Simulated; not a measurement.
# Pr2Tl2, r2SCAN +U: a self-consistent calculation at fixed positions

Program: an electronic-structure code (development build), plane waves with its own PAW datasets. The cell is a known structure type with other elements put in, at an estimated volume. It was generated, and needn't be a real material.

## Input

Lengths are in Å, energies in eV and positions fractional. Keys for the starting density, mixing and convergence are left out.

```yaml
crystal:
  lattice:
    - [3.76979843, 0.0, 0.0]
    - [-1.88489972, 3.26474865, 0.0]
    - [-1.88489972, 1.08824988, 10.06936902]
  atoms:
    - { symbol: Pr, position: [0.2092, 0.7908, 0.6276], spin: 2.0 }
    - { symbol: Pr, position: [0.7908, 0.2092, 0.3724], spin: 2.0 }
    - { symbol: Tl, position: [0.3917, 0.6083, 0.1751] }
    - { symbol: Tl, position: [0.6083, 0.3917, 0.8249] }
kpoints:
  mp_grid: { grid: [6, 6, 2], shift: [0.5, 0.5, 0.5] }
magnetization:
  spin_polarized: true
scf:
  occupations: { method: fermi_dirac }
hamiltonian:
  pseudopotentials: { kind: paw }
  xc: r2scan
  hubbard:
    projectors: all-electron-ortho-atomic
    sites: [{ species: Pr, l: f, u_eff: 3.97 }]
basis:
  ecutwfc: 500
```

## Result

- Free energy: -36812.4063 eV per cell, -9203.1016 eV per atom (its zero depends on the PAW datasets)
- Energy extrapolated to zero smearing: -36812.3503 eV per cell
- Valence electrons: 52
- k-points at the start of the run: 36 (the crystal's symmetry wasn't imposed)
- Spin: collinear
- Total spin moment of the cell: about 5.4 μB

Electrons near each atom are the smooth valence density's integral over a sphere (radii in Å: Pr 1.40, Tl 1.40). The spheres may overlap, only waves up to 11 Å⁻¹ are summed, and the values aren't ionic charges. The spin moments are the program's own, from other spheres that don't overlap.

| Atom | Electrons | Spin moment, μB |
|---|---|---|
| Pr 1 | 10.58 | 2.23 |
| Pr 2 | 10.58 | 2.23 |
| Tl 3 | 11.38 | 0.01 |
| Tl 4 | 11.38 | 0.01 |

Long-wave Fourier components of the smooth valence density, as its integral over the cell times exp(-iG·r), in electrons:

| h k l | d, Å | Re | Im |
|---|---|---|---|
| 0 0 1 | 10.069 | -5.49 | 0.00 |
| 0 0 2 | 5.035 | -12.5 | 0.00 |
| 0 0 3 | 3.357 | -5.68 | 0.00 |
| 0 1 0 | 3.246 | -8.52 | 0.00 |
| 1 -1 -1 | 3.246 | -8.50 | 0.00 |
| 1 0 0 | 3.246 | -8.50 | 0.00 |
| 0 1 1 | 3.191 | -7.35 | 0.00 |
| 1 -1 0 | 3.191 | -7.34 | 0.00 |
| 1 0 -1 | 3.191 | -7.34 | 0.00 |
| 0 1 -1 | 2.997 | -6.73 | 0.00 |
| 1 -1 -2 | 2.997 | -6.72 | 0.00 |
| 1 0 1 | 2.997 | -6.73 | 0.00 |
| 0 1 2 | 2.872 | 22.6 | 0.00 |
| 1 -1 1 | 2.872 | 22.6 | 0.00 |

This state isn't known to be the ground state. An open f shell has many self-consistent states, and a run often ends in a higher one.
